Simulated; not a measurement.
# KF11Zr2Pd, a composed functional: a self-consistent calculation at fixed positions

Program: an electronic-structure code (development build), plane waves with its own PAW datasets. The cell is a known structure type with other elements put in, at an estimated volume. It was generated, and needn't be a real material.

## Input

Lengths are in Å, energies in eV and positions fractional. Keys for the starting density, mixing and convergence are left out.

```yaml
crystal:
  lattice:
    - [5.978141, -2.057259, 5.14654]
    - [-0.831434, 5.930998, 0.0]
    - [-2.266363, -2.057259, 5.14654]
  atoms:
    - { symbol: K, position: [0.0, 0.0, 0.0] }
    - { symbol: F, position: [0.3479, 0.7396, 0.2608] }
    - { symbol: F, position: [0.6521, 0.2604, 0.7392] }
    - { symbol: F, position: [0.5, 0.5, 0.5] }
    - { symbol: F, position: [0.6985, 0.2033, 0.2204] }
    - { symbol: F, position: [0.3015, 0.7967, 0.7796] }
    - { symbol: Zr, position: [0.2313, 0.4993, 0.5007] }
    - { symbol: Zr, position: [0.7687, 0.5007, 0.4993] }
    - { symbol: Pd, position: [0.5, 0.0, 0.0] }
    - { symbol: F, position: [0.9998, 0.3344, 0.3351] }
    - { symbol: F, position: [0.0002, 0.6656, 0.6649] }
    - { symbol: F, position: [0.3011, 0.2207, 0.2026] }
    - { symbol: F, position: [0.6989, 0.7793, 0.7974] }
    - { symbol: F, position: [0.1098, 0.2662, 0.7336] }
    - { symbol: F, position: [0.8902, 0.7338, 0.2664] }
kpoints:
  mp_grid: { grid: [3, 3, 3], shift: [0.0, 0.0, 0.0] }
magnetization:
  spin_polarized: false
scf:
  occupations: { method: fermi_dirac }
  lower_state_search: "off"
hamiltonian:
  pseudopotentials: { kind: paw }
  xc: { exchange: r2scan, correlation: pbe }
basis:
  ecutwfc: 500
```

## Result

- Free energy: -25841.3171 eV per cell, -1722.7545 eV per atom (its zero depends on the PAW datasets)
- Energy extrapolated to zero smearing: -25841.1893 eV per cell
- Valence electrons: 128
- k-points at the start of the run: 14
- Spin: not polarised

Electrons near each atom are the smooth valence density's integral over a sphere (radii in Å: K 1.40, F 0.96, Zr 1.40, Pd 1.40). The spheres may overlap, only waves up to 11 Å⁻¹ are summed, and the values aren't ionic charges.

| Atom | Electrons |
|---|---|
| K 1 | 7.97 |
| F 2 | 6.74 |
| F 3 | 6.74 |
| F 4 | 6.77 |
| F 5 | 6.73 |
| F 6 | 6.73 |
| Zr 7 | 9.91 |
| Zr 8 | 9.91 |
| Pd 9 | 16.67 |
| F 10 | 6.78 |
| F 11 | 6.78 |
| F 12 | 6.73 |
| F 13 | 6.73 |
| F 14 | 6.77 |
| F 15 | 6.77 |

Long-wave Fourier components of the smooth valence density, as its integral over the cell times exp(-iG·r), in electrons:

| h k l | d, Å | Re | Im |
|---|---|---|---|
| 1 0 0 | 7.327 | -5.24 | 0.00 |
| 0 1 0 | 5.507 | -4.50 | 0.00 |
| 0 0 1 | 5.506 | -4.52 | 0.00 |
| 1 -1 0 | 5.147 | -14.5 | 0.00 |
| 1 0 1 | 5.146 | -14.5 | 0.00 |
| 1 -1 1 | 4.739 | -7.63 | 0.00 |
| 0 1 -1 | 4.319 | 55.2 | 0.00 |
| 1 1 0 | 3.909 | -9.54 | 0.00 |
| 1 0 -1 | 3.908 | -9.61 | 0.00 |
| 2 -1 1 | 3.709 | 0.71 | 0.00 |
| 2 0 0 | 3.664 | 2.71 | 0.00 |
| 0 1 1 | 3.574 | 35.0 | 0.00 |
| 2 -1 0 | 3.541 | 37.9 | 0.00 |
| 2 0 1 | 3.540 | 37.7 | 0.00 |

This state isn't known to be the ground state.
